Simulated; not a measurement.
# ZnY, a composed functional: a self-consistent calculation at fixed positions

Program: an electronic-structure code (development build), plane waves with its own PAW datasets. The cell matches entry 1541248 of the Crystallography Open Database, at 0.966 times its volume per atom.

## Input

Lengths are in Å, energies in eV and positions fractional. Keys for the starting density, mixing and convergence are left out.

```yaml
crystal:
  lattice:
    - [3.536334, 0.0, 0.0]
    - [0.0, 3.536334, 0.0]
    - [0.0, 0.0, 3.536334]
  atoms:
    - { symbol: Zn, position: [0.5, 0.5, 0.5] }
    - { symbol: "Y", position: [0.0, 0.0, 0.0] }
kpoints:
  mp_grid: { grid: [3, 3, 3], shift: [0, 0, 0] }
magnetization:
  spin_polarized: false
scf:
  occupations: { method: fermi_dirac, width: 0.0808 }
hamiltonian:
  pseudopotentials: { kind: paw }
  xc: { exchange: pbe, correlation: pbe, exx: { coeff: 0.121 } }
basis:
  ecutwfc: 420
```

## Result

The hybrid ran on the mesh above. Its free energy and density were then corrected to a 5×5×5 mesh, by adding the change that a PBE run showed between the two meshes.

- Free energy: -7169.4280 eV per cell, -3584.7140 eV per atom (its zero depends on the PAW datasets)
- Valence electrons: 23
- k-points at the start of the run: 4
- Spin: not polarised

Electrons near each atom are the smooth valence density's integral over a sphere (radii in Å: Zn 1.40, Y 1.40). The spheres may overlap, only waves up to 11 Å⁻¹ are summed, and the values aren't ionic charges.

| Atom | Electrons |
|---|---|
| Zn 1 | 11.33 |
| Y 2 | 8.90 |

Long-wave Fourier components of the smooth valence density, as its integral over the cell times exp(-iG·r), in electrons:

| h k l | d, Å | Re | Im |
|---|---|---|---|
| 0 0 1 | 3.536 | -3.06 | 0.00 |
| 0 1 0 | 3.536 | -3.06 | 0.00 |
| 1 0 0 | 3.536 | -3.06 | 0.00 |
| 0 1 1 | 2.501 | 11.6 | 0.00 |
| 0 1 -1 | 2.501 | 11.6 | 0.00 |
| 1 0 1 | 2.501 | 11.6 | 0.00 |
| 1 0 -1 | 2.501 | 11.6 | 0.00 |
| 1 1 0 | 2.501 | 11.6 | 0.00 |
| 1 -1 0 | 2.501 | 11.6 | 0.00 |
| 1 1 1 | 2.042 | -3.36 | 0.00 |
| 1 1 -1 | 2.042 | -3.36 | 0.00 |
| 1 -1 1 | 2.042 | -3.36 | 0.00 |
| 1 -1 -1 | 2.042 | -3.36 | 0.00 |
| 0 0 2 | 1.768 | 7.87 | 0.00 |

This state isn't known to be the ground state.
